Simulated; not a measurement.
# HgC4F6, PBE: a self-consistent calculation at fixed positions

Program: an electronic-structure code (development build), plane waves with its own PAW datasets. The cell is disordered. It was generated, and needn't be a real material.

## Input

Lengths are in Å, energies in eV and positions fractional. Keys for the starting density, mixing and convergence are left out.

```yaml
crystal:
  lattice:
    - [5.445084, 1.364055, -0.258745]
    - [0.914264, 5.189176, -1.026614]
    - [-0.785664, -0.564265, 6.046773]
  atoms:
    - { symbol: Hg, position: [0.283134, 0.739429, 0.158767] }
    - { symbol: C, position: [0.519228, 0.113084, 0.057855] }
    - { symbol: C, position: [0.955594, 0.399789, 0.164922] }
    - { symbol: F, position: [0.91523, 0.812941, 0.776339] }
    - { symbol: F, position: [0.32067, 0.719785, 0.666231] }
    - { symbol: C, position: [0.341617, 0.269585, 0.450142] }
    - { symbol: C, position: [0.129831, 0.295072, 0.78599] }
    - { symbol: F, position: [0.788048, 0.501392, 0.517674] }
    - { symbol: F, position: [0.741265, 0.207883, 0.671949] }
    - { symbol: F, position: [0.728948, 0.856933, 0.380314] }
    - { symbol: F, position: [0.687661, 0.630078, 0.884683] }
kpoints:
  mp_grid: { grid: [4, 4, 3], shift: [0.5, 0.5, 0.5] }
magnetization:
  spin_polarized: false
scf:
  occupations: { method: fermi_dirac }
  lower_state_search: "off"
hamiltonian:
  pseudopotentials: { kind: paw }
  xc: pbe
basis:
  ecutwfc: 420
```

## Result

- Free energy: -19627.9488 eV per cell, -1784.3590 eV per atom (its zero depends on the PAW datasets)
- Energy extrapolated to zero smearing: -19627.7791 eV per cell
- Valence electrons: 78
- k-points at the start of the run: 24
- Spin: not polarised

Electrons near each atom are the smooth valence density's integral over a sphere (radii in Å: Hg 1.40, C 1.06, F 0.96). The spheres may overlap, only waves up to 11 Å⁻¹ are summed, and the values aren't ionic charges.

| Atom | Electrons |
|---|---|
| Hg 1 | 18.22 |
| C 2 | 2.78 |
| C 3 | 2.77 |
| F 4 | 6.42 |
| F 5 | 6.45 |
| C 6 | 2.77 |
| C 7 | 2.75 |
| F 8 | 6.42 |
| F 9 | 6.41 |
| F 10 | 6.45 |
| F 11 | 6.44 |

Long-wave Fourier components of the smooth valence density, as its integral over the cell times exp(-iG·r), in electrons:

| h k l | d, Å | Re | Im |
|---|---|---|---|
| 0 0 1 | 5.823 | -0.08 | 2.30 |
| 1 0 0 | 5.113 | -2.46 | 2.61 |
| 0 1 0 | 4.748 | -6.19 | 22.4 |
| 1 1 0 | 4.396 | 8.90 | -3.70 |
| 0 1 -1 | 4.227 | -6.44 | 10.2 |
| 1 1 -1 | 4.153 | 5.68 | -0.93 |
| 1 0 -1 | 4.004 | 12.9 | -16.6 |
| 1 0 1 | 3.698 | -15.0 | -5.82 |
| 0 1 1 | 3.302 | 6.66 | 5.34 |
| 1 1 1 | 3.094 | 2.87 | -1.80 |
| 1 -1 0 | 2.968 | -10.3 | 1.66 |
| 0 0 2 | 2.912 | -8.99 | -10.0 |
| 1 1 -2 | 2.849 | -8.52 | 19.0 |
| 0 1 -2 | 2.811 | -6.88 | -10.6 |

This state isn't known to be the ground state.
